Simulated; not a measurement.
# KMg5Sn4, a composed functional: a self-consistent calculation at fixed positions

Program: an electronic-structure code (development build), plane waves with its own PAW datasets. The cell is a known structure type with other elements put in, at an estimated volume. It was generated, and needn't be a real material.

## Input

Lengths are in Å, energies in eV and positions fractional. Keys for the starting density, mixing and convergence are left out.

```yaml
crystal:
  lattice:
    - [5.048607, 0.0, 0.0]
    - [-2.524304, 4.372223, 0.0]
    - [-2.524304, 1.457408, 11.333459]
  atoms:
    - { symbol: K, position: [0.499, 0.501, 0.497] }
    - { symbol: Mg, position: [0.591, 0.409, 0.773] }
    - { symbol: Mg, position: [0.939, 0.061, 0.817] }
    - { symbol: Sn, position: [0.7673, 0.2327, 0.3019] }
    - { symbol: Sn, position: [0.6785, 0.3215, 0.0355] }
    - { symbol: Mg, position: [0.855, 0.145, 0.565] }
    - { symbol: Sn, position: [0.2213, 0.7787, 0.6639] }
    - { symbol: Mg, position: [0.06, 0.94, 0.18] }
    - { symbol: Sn, position: [0.3137, 0.6863, 0.9411] }
    - { symbol: Mg, position: [0.138, 0.862, 0.414] }
kpoints:
  mp_grid: { grid: [3, 3, 1], shift: [0, 0, 0] }
magnetization:
  spin_polarized: false
scf:
  occupations: { method: gaussian, width: 0.0774 }
hamiltonian:
  pseudopotentials: { kind: paw }
  xc: { preset: r2scan0, exx: 0.242 }
basis:
  ecutwfc: 500
```

## Result

The hybrid ran on the mesh above. Its free energy and density were then corrected to a 4×4×2 mesh, by adding the change that an r2SCAN run showed between the two meshes.

- Free energy: -35325.8602 eV per cell, -3532.5860 eV per atom (its zero depends on the PAW datasets)
- Valence electrons: 115
- k-points at the start of the run: 4
- Spin: not polarised

Electrons near each atom are the smooth valence density's integral over a sphere (radii in Å: K 1.40, Mg 1.40, Sn 1.40). The spheres may overlap, only waves up to 11 Å⁻¹ are summed, and the values aren't ionic charges.

| Atom | Electrons |
|---|---|
| K 1 | 8.00 |
| Mg 2 | 8.90 |
| Mg 3 | 8.86 |
| Sn 4 | 12.26 |
| Sn 5 | 12.20 |
| Mg 6 | 8.94 |
| Sn 7 | 12.32 |
| Mg 8 | 8.72 |
| Sn 9 | 12.17 |
| Mg 10 | 8.97 |

Long-wave Fourier components of the smooth valence density, as its integral over the cell times exp(-iG·r), in electrons:

| h k l | d, Å | Re | Im |
|---|---|---|---|
| 0 0 1 | 11.334 | -1.87 | 9.00 |
| 0 0 2 | 5.667 | 1.96 | 3.60 |
| 1 0 0 | 4.337 | 6.44 | 4.55 |
| 1 -1 -1 | 4.337 | 6.44 | -4.59 |
| 0 1 0 | 4.337 | 6.44 | -4.55 |
| 1 0 -1 | 4.234 | -15.5 | 9.41 |
| 1 -1 0 | 4.234 | -15.5 | -9.43 |
| 0 1 1 | 4.234 | -15.5 | -9.41 |
| 1 -1 -2 | 3.888 | 1.25 | 4.79 |
| 1 0 1 | 3.888 | 1.23 | -4.85 |
| 0 1 -1 | 3.888 | 1.23 | 4.85 |
| 0 0 3 | 3.778 | 3.43 | 0.45 |
| 1 -1 1 | 3.678 | -11.0 | 1.74 |
| 1 0 -2 | 3.678 | -11.0 | -1.74 |

This state isn't known to be the ground state.
